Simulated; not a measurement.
# F6PdZn, PBE: a self-consistent calculation at fixed positions

Program: an electronic-structure code (development build), plane waves with its own PAW datasets. The cell matches entry 1537400 of the Crystallography Open Database, at 0.994 times its volume per atom.

## Input

Lengths are in Å, energies in eV and positions fractional. Keys for the starting density, mixing and convergence are left out.

```yaml
crystal:
  lattice:
    - [2.470113, 4.278356, 0.0]
    - [-2.470113, 4.278356, 0.0]
    - [0.0, -2.852237, 4.55432]
  atoms:
    - { symbol: F, position: [0.244, 0.624, 0.775] }
    - { symbol: F, position: [0.907, 0.244, 0.775] }
    - { symbol: F, position: [0.624, 0.907, 0.775] }
    - { symbol: F, position: [0.756, 0.376, 0.225] }
    - { symbol: F, position: [0.093, 0.756, 0.225] }
    - { symbol: F, position: [0.376, 0.093, 0.225] }
    - { symbol: Pd, position: [0.0, 0.0, 0.0] }
    - { symbol: Zn, position: [0.5, 0.5, 0.5] }
kpoints:
  mp_grid: { grid: [5, 5, 4], shift: [0.5, 0.5, 0.0] }
magnetization:
  spin_polarized: false
scf:
  occupations: { method: fermi_dirac }
  lower_state_search: "off"
hamiltonian:
  pseudopotentials: { kind: paw }
  xc: pbe
basis:
  ecutwfc: 420
```

## Result

- Free energy: -15138.0807 eV per cell, -1892.2601 eV per atom (its zero depends on the PAW datasets)
- Energy extrapolated to zero smearing: -15138.0807 eV per cell
- Valence electrons: 72
- k-points at the start of the run: 51
- Spin: not polarised

Electrons near each atom are the smooth valence density's integral over a sphere (radii in Å: F 0.96, Pd 1.40, Zn 1.40). The spheres may overlap, only waves up to 11 Å⁻¹ are summed, and the values aren't ionic charges.

| Atom | Electrons |
|---|---|
| F 1 | 6.75 |
| F 2 | 6.75 |
| F 3 | 6.75 |
| F 4 | 6.75 |
| F 5 | 6.75 |
| F 6 | 6.75 |
| Pd 7 | 18.89 |
| Zn 8 | 11.31 |

Long-wave Fourier components of the smooth valence density, as its integral over the cell times exp(-iG·r), in electrons:

| h k l | d, Å | Re | Im |
|---|---|---|---|
| 0 0 1 | 4.554 | 10.4 | 0.00 |
| 1 1 -1 | 4.083 | 6.09 | 0.00 |
| 0 1 0 | 4.083 | 6.09 | 0.00 |
| 1 0 0 | 4.083 | 6.09 | 0.00 |
| 1 1 0 | 3.626 | 25.0 | 0.00 |
| 0 1 -1 | 3.626 | 25.0 | 0.00 |
| 1 0 -1 | 3.626 | 25.0 | 0.00 |
| 0 1 1 | 2.669 | 15.8 | 0.00 |
| 1 0 1 | 2.669 | 15.8 | 0.00 |
| 1 1 -2 | 2.669 | 15.8 | 0.00 |
| 1 2 -1 | 2.470 | 3.11 | 0.00 |
| 2 1 -1 | 2.470 | 3.11 | 0.00 |
| 1 -1 0 | 2.470 | 3.11 | 0.00 |
| 0 1 -2 | 2.303 | 0.95 | 0.00 |

This state isn't known to be the ground state.
